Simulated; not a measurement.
# Au6In2, PBE: a self-consistent calculation at fixed positions

Program: an electronic-structure code (development build), plane waves with its own PAW datasets. The cell is strained, with displaced atoms. It was generated, and needn't be a real material.

## Input

Lengths are in Å, energies in eV and positions fractional. Keys for the starting density, mixing and convergence are left out.

```yaml
crystal:
  lattice:
    - [5.729902, 0.021762, -0.0258]
    - [0.017613, 4.737081, 0.006425]
    - [-0.022738, 0.006997, 5.143786]
  atoms:
    - { symbol: Au, position: [0.995882, 0.494201, 0.650522] }
    - { symbol: Au, position: [0.488064, 0.058309, 0.321098] }
    - { symbol: In, position: [0.020571, 0.023145, 0.354562] }
    - { symbol: In, position: [0.494965, 0.456832, 0.635146] }
    - { symbol: Au, position: [0.252963, 0.991444, 0.820972] }
    - { symbol: Au, position: [0.748909, 0.957992, 0.865644] }
    - { symbol: Au, position: [0.667882, 0.573659, 0.22081] }
    - { symbol: Au, position: [0.218508, 0.527093, 0.218233] }
kpoints:
  mp_grid: { grid: [3, 4, 4], shift: [0.5, 0.0, 0.0] }
magnetization:
  spin_polarized: false
scf:
  occupations: { method: fermi_dirac }
  lower_state_search: "off"
hamiltonian:
  pseudopotentials: { kind: paw }
  xc: pbe
basis:
  ecutwfc: 420
```

## Result

- Free energy: -90089.4815 eV per cell, -11261.1852 eV per atom (its zero depends on the PAW datasets)
- Energy extrapolated to zero smearing: -90089.4294 eV per cell
- Valence electrons: 140
- k-points at the start of the run: 26
- Spin: not polarised

Electrons near each atom are the smooth valence density's integral over a sphere (radii in Å: Au 1.40, In 1.40). The spheres may overlap, only waves up to 11 Å⁻¹ are summed, and the values aren't ionic charges.

| Atom | Electrons |
|---|---|
| Au 1 | 17.99 |
| Au 2 | 18.16 |
| In 3 | 11.64 |
| In 4 | 11.81 |
| Au 5 | 17.91 |
| Au 6 | 17.91 |
| Au 7 | 18.18 |
| Au 8 | 18.10 |

Long-wave Fourier components of the smooth valence density, as its integral over the cell times exp(-iG·r), in electrons:

| h k l | d, Å | Re | Im |
|---|---|---|---|
| 1 0 0 | 5.730 | -5.33 | -4.36 |
| 0 0 1 | 5.144 | -5.99 | -6.83 |
| 0 1 0 | 4.737 | 0.54 | 4.08 |
| 1 0 -1 | 3.845 | -1.26 | -9.89 |
| 1 0 1 | 3.811 | -3.78 | 17.6 |
| 1 1 0 | 3.664 | -12.6 | 2.82 |
| 1 -1 0 | 3.637 | 0.28 | -2.92 |
| 0 1 1 | 3.489 | 13.7 | 19.8 |
| 0 1 -1 | 3.480 | 10.4 | -2.50 |
| 1 1 -1 | 2.990 | -1.77 | 3.38 |
| 1 -1 -1 | 2.981 | 1.37 | 11.0 |
| 1 1 1 | 2.979 | 3.08 | -0.61 |
| 1 -1 1 | 2.959 | 7.62 | 2.26 |
| 2 0 0 | 2.865 | -2.02 | -12.9 |

This state isn't known to be the ground state.
